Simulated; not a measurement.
# Zr4C2S2, PBE: a self-consistent calculation at fixed positions

Program: an electronic-structure code (development build), plane waves with its own PAW datasets. The cell is strained, with displaced atoms. It was generated, and needn't be a real material.

## Input

Lengths are in Å, energies in eV and positions fractional. Keys for the starting density, mixing and convergence are left out.

```yaml
crystal:
  lattice:
    - [1.749462, 3.026389, -0.044238]
    - [-1.728219, 3.014125, -0.0154]
    - [-0.102836, -0.122782, 12.153203]
  atoms:
    - { symbol: Zr, position: [0.308679, 0.314168, 0.109307] }
    - { symbol: Zr, position: [0.630794, 0.665524, 0.595386] }
    - { symbol: Zr, position: [0.347004, 0.325523, 0.388226] }
    - { symbol: Zr, position: [0.636355, 0.674735, 0.902752] }
    - { symbol: C, position: [0.011693, 0.031729, 0.998259] }
    - { symbol: C, position: [0.023555, 0.001428, 0.499763] }
    - { symbol: S, position: [0.644092, 0.614869, 0.257627] }
    - { symbol: S, position: [0.340924, 0.292518, 0.745289] }
kpoints:
  mp_grid: { grid: [6, 6, 2], shift: [0.0, 0.0, 0.0] }
magnetization:
  spin_polarized: false
scf:
  occupations: { method: fermi_dirac }
  lower_state_search: "off"
hamiltonian:
  pseudopotentials: { kind: paw }
  xc: pbe
basis:
  ecutwfc: 420
```

## Result

- Free energy: -19051.3438 eV per cell, -2381.4180 eV per atom (its zero depends on the PAW datasets)
- Energy extrapolated to zero smearing: -19051.3170 eV per cell
- Valence electrons: 68
- k-points at the start of the run: 40
- Spin: not polarised

Electrons near each atom are the smooth valence density's integral over a sphere (radii in Å: Zr 1.40, C 1.06, S 1.32). The spheres may overlap, only waves up to 11 Å⁻¹ are summed, and the values aren't ionic charges.

| Atom | Electrons |
|---|---|
| Zr 1 | 10.16 |
| Zr 2 | 10.21 |
| Zr 3 | 10.24 |
| Zr 4 | 10.16 |
| C 5 | 3.82 |
| C 6 | 3.81 |
| S 7 | 5.66 |
| S 8 | 5.50 |

Long-wave Fourier components of the smooth valence density, as the integral over the cell of the density times exp(-iG·r), in electrons:

| h k l | d, Å | Re | Im |
|---|---|---|---|
| 0 0 1 | 12.150 | -0.41 | -1.58 |
| 0 0 2 | 6.075 | 7.96 | 0.41 |
| 0 0 3 | 4.050 | 0.98 | 1.55 |
| 0 0 4 | 3.038 | -9.82 | -0.65 |
| 1 0 0 | 3.022 | -11.8 | -2.30 |
| 1 1 0 | 3.020 | -8.12 | -3.54 |
| 0 1 0 | 3.005 | -8.57 | -1.69 |
| 1 0 -1 | 2.950 | 8.46 | 0.38 |
| 1 1 -1 | 2.944 | -9.19 | -1.45 |
| 0 1 1 | 2.920 | -7.65 | 0.75 |
| 1 1 1 | 2.917 | 6.00 | -0.16 |
| 1 0 1 | 2.916 | -5.96 | -1.00 |
| 0 1 -1 | 2.914 | 8.82 | -1.83 |
| 1 0 -2 | 2.733 | 4.46 | 1.76 |

This state isn't known to be the ground state.
